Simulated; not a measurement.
# Sr2Sn4Ir4, a composed functional: a self-consistent calculation at fixed positions

Program: an electronic-structure code (development build), plane waves with its own PAW datasets. The cell is a known structure type with other elements put in, at an estimated volume. It was generated, and needn't be a real material.

## Input

Lengths are in Å, energies in eV and positions fractional. Keys for the starting density, mixing and convergence are left out.

```yaml
crystal:
  lattice:
    - [0.0, 5.473606, 3.50802]
    - [0.0, -5.473606, 3.50802]
    - [6.241331, 0.0, -3.50802]
  atoms:
    - { symbol: Sr, position: [0.0, 0.0, 0.0] }
    - { symbol: Sr, position: [0.75, 0.25, 0.5] }
    - { symbol: Sn, position: [0.323, 0.677, 0.0] }
    - { symbol: Sn, position: [0.677, 0.323, 0.0] }
    - { symbol: Sn, position: [0.427, 0.573, 0.5] }
    - { symbol: Sn, position: [0.073, 0.927, 0.5] }
    - { symbol: Ir, position: [0.3698, 0.3698, 0.7396] }
    - { symbol: Ir, position: [0.6302, 0.6302, 0.2604] }
    - { symbol: Ir, position: [0.3802, 0.8802, 0.7604] }
    - { symbol: Ir, position: [0.1198, 0.6198, 0.2396] }
kpoints:
  mp_grid: { grid: [4, 4, 3], shift: [0.0, 0.0, 0.0] }
magnetization:
  spin_polarized: false
scf:
  occupations: { method: fermi_dirac }
  lower_state_search: "off"
hamiltonian:
  pseudopotentials: { kind: paw }
  xc:
    exchange: { pbe: { weight: 1.0, kappa: 1.172, mu: 0.1302 } }
    correlation: { pbe: { weight: 1.0, beta: 0.042 } }
basis:
  ecutwfc: 420
```

## Result

- Free energy: -78108.1599 eV per cell, -7810.8160 eV per atom (its zero depends on the PAW datasets)
- Energy extrapolated to zero smearing: -78108.0782 eV per cell
- Valence electrons: 144
- k-points at the start of the run: 17
- Spin: not polarised

Electrons near each atom are the smooth valence density's integral over a sphere (radii in Å: Sr 1.40, Sn 1.40, Ir 1.40). The spheres may overlap, only waves up to 11 Å⁻¹ are summed, and the values aren't ionic charges.

| Atom | Electrons |
|---|---|
| Sr 1 | 7.96 |
| Sr 2 | 7.96 |
| Sn 3 | 12.80 |
| Sn 4 | 12.80 |
| Sn 5 | 12.80 |
| Sn 6 | 12.80 |
| Ir 7 | 16.25 |
| Ir 8 | 16.25 |
| Ir 9 | 16.25 |
| Ir 10 | 16.25 |

Long-wave Fourier components of the smooth valence density, as its integral over the cell times exp(-iG·r), in electrons:

| h k l | d, Å | Re | Im |
|---|---|---|---|
| 0 1 0 | 5.339 | -22.4 | 22.4 |
| 0 1 -1 | 5.339 | -22.4 | -22.4 |
| 1 0 0 | 5.339 | -22.4 | -22.4 |
| 1 0 -1 | 5.339 | -22.4 | 22.4 |
| 1 -1 1 | 4.115 | -15.8 | 0.00 |
| 1 -1 -1 | 4.115 | -15.8 | 0.00 |
| 0 1 1 | 3.402 | 14.7 | 14.7 |
| 0 1 -2 | 3.402 | 14.7 | -14.7 |
| 1 0 1 | 3.402 | 14.7 | -14.7 |
| 1 0 -2 | 3.402 | 14.7 | 14.7 |
| 1 -2 0 | 3.134 | 7.07 | -7.07 |
| 1 -2 1 | 3.134 | 7.07 | 7.07 |
| 2 -1 0 | 3.134 | 7.07 | -7.07 |
| 2 -1 -1 | 3.134 | 7.07 | 7.07 |

This state isn't known to be the ground state.
